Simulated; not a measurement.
# K4P3AsNa2In2, PBEsol: a self-consistent calculation at fixed positions

Program: an electronic-structure code (development build), plane waves with its own PAW datasets. The cell is a crystal's, with a point defect. It was generated, and needn't be a real material.

## Input

Lengths are in Å, energies in eV and positions fractional. Keys for the starting density, mixing and convergence are left out.

```yaml
crystal:
  lattice:
    - [0.052207, -0.026127, 6.548183]
    - [6.685446, -0.029346, 0.052378]
    - [3.283746, 7.320739, -3.277265]
  atoms:
    - { symbol: K, position: [0.811548, 0.451164, 0.634865] }
    - { symbol: K, position: [0.191339, 0.577838, 0.357264] }
    - { symbol: K, position: [0.683116, 0.056276, 0.352954] }
    - { symbol: K, position: [0.333323, 0.908053, 0.675046] }
    - { symbol: P, position: [0.625901, 0.613152, 0.217751] }
    - { symbol: P, position: [0.361119, 0.402565, 0.779152] }
    - { symbol: As, position: [0.915553, 0.824282, 0.802457] }
    - { symbol: P, position: [0.137719, 0.175492, 0.211065] }
    - { symbol: Na, position: [0.259195, 0.982772, 0.021734] }
    - { symbol: Na, position: [0.743255, 0.994214, 0.014896] }
    - { symbol: In, position: [0.758297, 0.469233, 0.015126] }
    - { symbol: In, position: [0.237724, 0.48513, 0.985995] }
kpoints:
  mp_grid: { grid: [3, 3, 3], shift: [0.0, 0.5, 0.0] }
magnetization:
  spin_polarized: false
scf:
  occupations: { method: cold, width: 0.0622 }
  lower_state_search: "off"
hamiltonian:
  pseudopotentials: { kind: paw }
  xc: pbesol
basis:
  ecutwfc: 420
```

## Result

- Free energy: -27104.4013 eV per cell, -2258.7001 eV per atom (its zero depends on the PAW datasets)
- Energy extrapolated to zero smearing: -27104.4013 eV per cell
- Valence electrons: 110
- k-points at the start of the run: 14
- Spin: not polarised

Electrons near each atom are the smooth valence density's integral over a sphere (radii in Å: K 1.40, P 1.39, As 1.40, Na 1.40, In 1.40). The spheres may overlap, only waves up to 11 Å⁻¹ are summed, and the values aren't ionic charges.

| Atom | Electrons |
|---|---|
| K 1 | 7.87 |
| K 2 | 7.86 |
| K 3 | 7.85 |
| K 4 | 7.86 |
| P 5 | 4.34 |
| P 6 | 4.42 |
| As 7 | 14.07 |
| P 8 | 4.40 |
| Na 9 | 8.40 |
| Na 10 | 8.34 |
| In 11 | 11.45 |
| In 12 | 11.62 |

Long-wave Fourier components of the smooth valence density, as its integral over the cell times exp(-iG·r), in electrons:

| h k l | d, Å | Re | Im |
|---|---|---|---|
| 0 0 1 | 7.322 | 28.6 | 7.52 |
| 0 1 0 | 6.101 | -4.74 | 9.63 |
| 0 1 1 | 6.061 | -14.1 | 2.01 |
| 1 0 -1 | 5.995 | 5.30 | -7.84 |
| 1 0 0 | 5.960 | 8.21 | 3.87 |
| 1 1 0 | 4.715 | -1.95 | 9.31 |
| 1 -1 -1 | 4.641 | -4.29 | -8.57 |
| 1 1 -1 | 3.986 | 0.83 | 2.57 |
| 0 1 -1 | 3.959 | 9.30 | -1.31 |
| 1 1 1 | 3.943 | -2.63 | 2.27 |
| 1 0 -2 | 3.928 | -5.04 | -5.91 |
| 0 1 2 | 3.926 | -13.3 | -8.33 |
| 1 -1 0 | 3.921 | -3.18 | -3.97 |
| 1 -1 -2 | 3.919 | 2.07 | -0.41 |

This state isn't known to be the ground state.
